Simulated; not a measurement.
# Ce2As2Mn2O2, a composed functional: a self-consistent calculation at fixed positions

Program: an electronic-structure code (development build), plane waves with its own PAW datasets. The cell is a slab in vacuum. It was generated, and needn't be a real material.

## Input

Lengths are in Å, energies in eV and positions fractional. Keys for the starting density, mixing and convergence are left out.

```yaml
crystal:
  lattice:
    - [8.598723, 0.0, 0.0]
    - [0.18248, -5.466578, 0.0]
    - [0.0, 0.0, 18.4867535]
  atoms:
    - { symbol: Ce, position: [0.123046, 0.868385, 0.5374792], spin: 1.0 }
    - { symbol: Ce, position: [0.876371, 0.359719, 0.53408574], spin: 1.0 }
    - { symbol: As, position: [0.698752, 0.861335, 0.54021132] }
    - { symbol: As, position: [0.3055, 0.359939, 0.5393596] }
    - { symbol: Mn, position: [0.497957, 0.117069, 0.45978868], spin: 4.5 }
    - { symbol: Mn, position: [0.497793, 0.64033, 0.46136781], spin: 4.5 }
    - { symbol: O, position: [0.001197, 0.121492, 0.46295255] }
    - { symbol: O, position: [0.00191, 0.626293, 0.46116902] }
kpoints:
  mp_grid: { grid: [2, 4, 1], shift: [0.0, 0.0, 0.0] }
magnetization:
  spin_polarized: true
scf:
  occupations: { method: fermi_dirac }
hamiltonian:
  pseudopotentials: { kind: paw }
  xc:
    exchange: { pbe: { weight: 1.0, kappa: 1.017, mu: 0.1674 } }
    correlation: lyp
efield:
  axis: 3
  dipole_correction: true
basis:
  ecutwfc: 420
```

## Result

- Free energy: -31591.4167 eV per cell, -3948.9271 eV per atom (its zero depends on the PAW datasets)
- Energy extrapolated to zero smearing: -31591.2020 eV per cell
- Valence electrons: 96
- k-points at the start of the run: 6
- Spin: collinear
- Total spin moment of the cell: about 9.2 μB

Electrons near each atom are the smooth valence density's integral over a sphere (radii in Å: Ce 1.40, As 1.40, Mn 1.40, O 0.95). The spheres may overlap, only waves up to 11 Å⁻¹ are summed, and the values aren't ionic charges. The spin moments are the program's own, from other spheres that don't overlap.

| Atom | Electrons | Spin moment, μB |
|---|---|---|
| Ce 1 | 9.44 | 0.57 |
| Ce 2 | 9.47 | 0.54 |
| As 3 | 13.95 | -0.11 |
| As 4 | 13.94 | -0.13 |
| Mn 5 | 14.00 | 3.72 |
| Mn 6 | 13.97 | 3.80 |
| O 7 | 5.60 | -0.05 |
| O 8 | 5.53 | -0.09 |

Long-wave Fourier components of the smooth valence density, as the integral over the cell of the density times exp(-iG·r), in electrons:

| h k l | d, Å | Re | Im |
|---|---|---|---|
| 0 0 1 | 18.487 | -91.7 | 2.31 |
| 0 0 2 | 9.243 | 79.9 | -3.82 |
| 1 0 0 | 8.594 | -11.1 | -0.35 |
| 1 0 1 | 7.793 | 10.6 | 4.95 |
| 1 0 -1 | 7.793 | 10.8 | -4.30 |
| 1 0 2 | 6.294 | -9.33 | -8.80 |
| 1 0 -2 | 6.294 | -9.70 | 8.30 |
| 0 0 3 | 6.162 | -62.7 | 4.12 |
| 0 1 0 | 5.467 | 1.96 | 1.09 |
| 0 1 1 | 5.242 | -1.61 | -1.18 |
| 0 1 -1 | 5.242 | -2.06 | -0.87 |
| 1 0 3 | 5.008 | 7.41 | 11.4 |
| 1 0 -3 | 5.008 | 7.94 | -11.1 |
| 0 1 2 | 4.705 | 1.03 | 1.14 |

A later search on this cell and these settings reached a state 22 meV per atom lower, so the state above isn't the ground state. An open f shell has many self-consistent states, and a run often ends in a higher one.
